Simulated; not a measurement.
# OsHf, PBE: a self-consistent calculation at fixed positions

Program: an electronic-structure code (development build), plane waves with its own PAW datasets. The cell matches entry 1523505 of the Crystallography Open Database, at 1.022 times its volume per atom.

## Input

Lengths are in Å, energies in eV and positions fractional. Keys for the starting density, mixing and convergence are left out.

```yaml
crystal:
  lattice:
    - [3.262029, 0.0, 0.0]
    - [0.0, 3.262029, 0.0]
    - [0.0, 0.0, 3.262029]
  atoms:
    - { symbol: Os, position: [0.5, 0.5, 0.5] }
    - { symbol: Hf, position: [0.0, 0.0, 0.0] }
kpoints:
  mp_grid: { grid: [6, 6, 6], shift: [0.0, 0.0, 0.0] }
magnetization:
  spin_polarized: false
scf:
  occupations: { method: fermi_dirac }
  lower_state_search: "off"
hamiltonian:
  pseudopotentials: { kind: paw }
  xc: pbe
basis:
  ecutwfc: 420
```

## Result

- Free energy: -27107.1842 eV per cell, -13553.5921 eV per atom (its zero depends on the PAW datasets)
- Energy extrapolated to zero smearing: -27107.1762 eV per cell
- Valence electrons: 42
- k-points at the start of the run: 20
- Spin: not polarised

Electrons near each atom are the smooth valence density's integral over a sphere (radii in Å: Os 1.40, Hf 1.40). The spheres may overlap, only waves up to 11 Å⁻¹ are summed, and the values aren't ionic charges.

| Atom | Electrons |
|---|---|
| Os 1 | 14.90 |
| Hf 2 | 24.18 |

Long-wave Fourier components of the smooth valence density, as its integral over the cell times exp(-iG·r), in electrons:

| h k l | d, Å | Re | Im |
|---|---|---|---|
| 0 0 1 | 3.262 | 8.47 | 0.00 |
| 0 1 0 | 3.262 | 8.47 | 0.00 |
| 1 0 0 | 3.262 | 8.47 | 0.00 |
| 0 1 1 | 2.307 | 20.5 | 0.00 |
| 0 1 -1 | 2.307 | 20.5 | 0.00 |
| 1 0 1 | 2.307 | 20.5 | 0.00 |
| 1 0 -1 | 2.307 | 20.5 | 0.00 |
| 1 1 0 | 2.307 | 20.5 | 0.00 |
| 1 -1 0 | 2.307 | 20.5 | 0.00 |
| 1 1 1 | 1.883 | 6.81 | 0.00 |
| 1 1 -1 | 1.883 | 6.81 | 0.00 |
| 1 -1 1 | 1.883 | 6.81 | 0.00 |
| 1 -1 -1 | 1.883 | 6.81 | 0.00 |
| 0 0 2 | 1.631 | 12.3 | 0.00 |

This state isn't known to be the ground state.
